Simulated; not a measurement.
# Zn2O12Ge2, a composed functional: a self-consistent calculation at fixed positions

Program: an electronic-structure code (development build), plane waves with its own PAW datasets. The cell is a slab in vacuum. It was generated, and needn't be a real material.

## Input

Lengths are in Å, energies in eV and positions fractional. Keys for the starting density, mixing and convergence are left out.

```yaml
crystal:
  lattice:
    - [7.003083, 0.0, 0.0]
    - [0.366628, -5.052718, 0.0]
    - [0.0, 0.0, 21.24442263]
  atoms:
    - { symbol: Zn, position: [0.948527, 0.533694, 0.49047071] }
    - { symbol: Zn, position: [0.456602, 0.054216, 0.59989499] }
    - { symbol: O, position: [0.167282, 0.096749, 0.4117703] }
    - { symbol: O, position: [0.646959, 0.589116, 0.52877094] }
    - { symbol: O, position: [0.859027, 0.380304, 0.40010501] }
    - { symbol: O, position: [0.350708, 0.917774, 0.50688509] }
    - { symbol: O, position: [0.552833, 0.682215, 0.41793798] }
    - { symbol: O, position: [0.059295, 0.175802, 0.53143351] }
    - { symbol: O, position: [0.233327, 0.536344, 0.43894666] }
    - { symbol: O, position: [0.736369, 0.028726, 0.55327342] }
    - { symbol: O, position: [0.543869, 0.238068, 0.46552718] }
    - { symbol: O, position: [0.020802, 0.73534, 0.57517622] }
    - { symbol: O, position: [0.834709, 0.920115, 0.44437713] }
    - { symbol: O, position: [0.325898, 0.409244, 0.56024827] }
    - { symbol: Ge, position: [0.452011, 0.546248, 0.48693239] }
    - { symbol: Ge, position: [0.937753, 0.052159, 0.59786643] }
kpoints:
  mp_grid: { grid: [3, 4, 1], shift: [0.5, 0.5, 0.0] }
magnetization:
  spin_polarized: false
scf:
  occupations: { method: fermi_dirac, width: 0.0519 }
  lower_state_search: "off"
hamiltonian:
  pseudopotentials: { kind: paw }
  xc:
    exchange: { pbe: { weight: 1.0, kappa: 0.46, mu: 0.1173 } }
    correlation: { pbe: { weight: 1.0, beta: 0.0641 } }
efield:
  axis: 3
  dipole_correction: true
basis:
  ecutwfc: 420
```

## Result

- Free energy: -21682.7093 eV per cell, -1355.1693 eV per atom (its zero depends on the PAW datasets)
- Energy extrapolated to zero smearing: -21682.6014 eV per cell
- Valence electrons: 124
- k-points at the start of the run: 6
- Spin: not polarised

Electrons near each atom are the smooth valence density's integral over a sphere (radii in Å: Zn 1.40, O 0.95, Ge 1.40). The spheres may overlap, only waves up to 11 Å⁻¹ are summed, and the values aren't ionic charges.

| Atom | Electrons |
|---|---|
| Zn 1 | 11.07 |
| Zn 2 | 10.85 |
| O 3 | 4.98 |
| O 4 | 5.58 |
| O 5 | 5.08 |
| O 6 | 5.29 |
| O 7 | 5.30 |
| O 8 | 5.45 |
| O 9 | 5.35 |
| O 10 | 5.51 |
| O 11 | 5.39 |
| O 12 | 5.55 |
| O 13 | 5.06 |
| O 14 | 5.39 |
| Ge 15 | 15.77 |
| Ge 16 | 14.50 |

Long-wave Fourier components of the smooth valence density, as its integral over the cell times exp(-iG·r), in electrons:

| h k l | d, Å | Re | Im |
|---|---|---|---|
| 0 0 1 | 21.244 | -113 | 7.16 |
| 0 0 2 | 10.622 | 83.2 | -11.1 |
| 0 0 3 | 7.082 | -45.4 | 10.2 |
| 1 0 0 | 6.985 | -0.35 | 1.48 |
| 1 0 1 | 6.635 | 1.23 | 0.86 |
| 1 0 -1 | 6.635 | 1.69 | -2.82 |
| 1 0 2 | 5.836 | -3.73 | -3.84 |
| 1 0 -2 | 5.836 | -4.83 | 3.33 |
| 0 0 4 | 5.311 | 11.3 | -5.13 |
| 0 1 0 | 5.053 | 0.23 | -2.77 |
| 1 0 3 | 4.973 | 6.60 | 6.65 |
| 1 0 -3 | 4.973 | 8.54 | -3.49 |
| 0 1 1 | 4.916 | 5.56 | 15.7 |
| 0 1 -1 | 4.916 | 0.27 | -13.0 |

This state isn't known to be the ground state.
